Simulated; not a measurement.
# Pd2USi2, PBE: a self-consistent calculation at fixed positions

Program: an electronic-structure code (development build), plane waves with its own PAW datasets. The cell matches entry 1538715 of the Crystallography Open Database, at 1.037 times its volume per atom.

## Input

Lengths are in Å, energies in eV and positions fractional. Keys for the starting density, mixing and convergence are left out.

```yaml
crystal:
  lattice:
    - [0.0, 4.138875, 0.0]
    - [4.138875, 0.0, 0.0]
    - [2.069438, 2.069438, -5.086798]
  atoms:
    - { symbol: Pd, position: [0.75, 0.25, 0.5] }
    - { symbol: Pd, position: [0.25, 0.75, 0.5] }
    - { symbol: U, position: [0.0, 0.0, 0.0] }
    - { symbol: Si, position: [0.375, 0.375, 0.25] }
    - { symbol: Si, position: [0.625, 0.625, 0.75] }
kpoints:
  mp_grid: { grid: [5, 5, 4], shift: [0.5, 0.5, 0.5] }
magnetization:
  spin_polarized: false
scf:
  occupations: { method: fermi_dirac }
  lower_state_search: "off"
hamiltonian:
  pseudopotentials: { kind: paw }
  xc: pbe
basis:
  ecutwfc: 420
```

## Result

- Free energy: -29310.6411 eV per cell, -5862.1282 eV per atom (its zero depends on the PAW datasets)
- Energy extrapolated to zero smearing: -29310.4699 eV per cell
- Valence electrons: 58
- k-points at the start of the run: 30
- Spin: not polarised

Electrons near each atom are the smooth valence density's integral over a sphere (radii in Å: Pd 1.40, U 1.40, Si 1.40). The spheres may overlap, only waves up to 11 Å⁻¹ are summed, and the values aren't ionic charges.

| Atom | Electrons |
|---|---|
| Pd 1 | 17.62 |
| Pd 2 | 17.62 |
| U 3 | 10.74 |
| Si 4 | 3.71 |
| Si 5 | 3.71 |

Long-wave Fourier components of the smooth valence density, as the integral over the cell of the density times exp(-iG·r), in electrons:

| h k l | d, Å | Re | Im |
|---|---|---|---|
| 0 0 1 | 5.087 | -20.8 | 0.00 |
| 1 0 1 | 3.834 | 4.96 | 0.00 |
| 0 1 0 | 3.834 | 4.96 | 0.00 |
| 0 1 1 | 3.834 | 4.96 | 0.00 |
| 1 0 0 | 3.834 | 4.96 | 0.00 |
| 1 1 1 | 2.927 | -15.8 | 0.00 |
| 1 -1 0 | 2.927 | -15.8 | 0.00 |
| 0 1 2 | 2.623 | 5.14 | 0.00 |
| 0 1 -1 | 2.623 | 5.14 | 0.00 |
| 1 0 2 | 2.623 | 5.14 | 0.00 |
| 1 0 -1 | 2.623 | 5.14 | 0.00 |
| 0 0 2 | 2.543 | 22.7 | 0.00 |
| 1 1 2 | 2.537 | 23.8 | 0.00 |
| 1 1 0 | 2.537 | 23.8 | 0.00 |

This state isn't known to be the ground state.
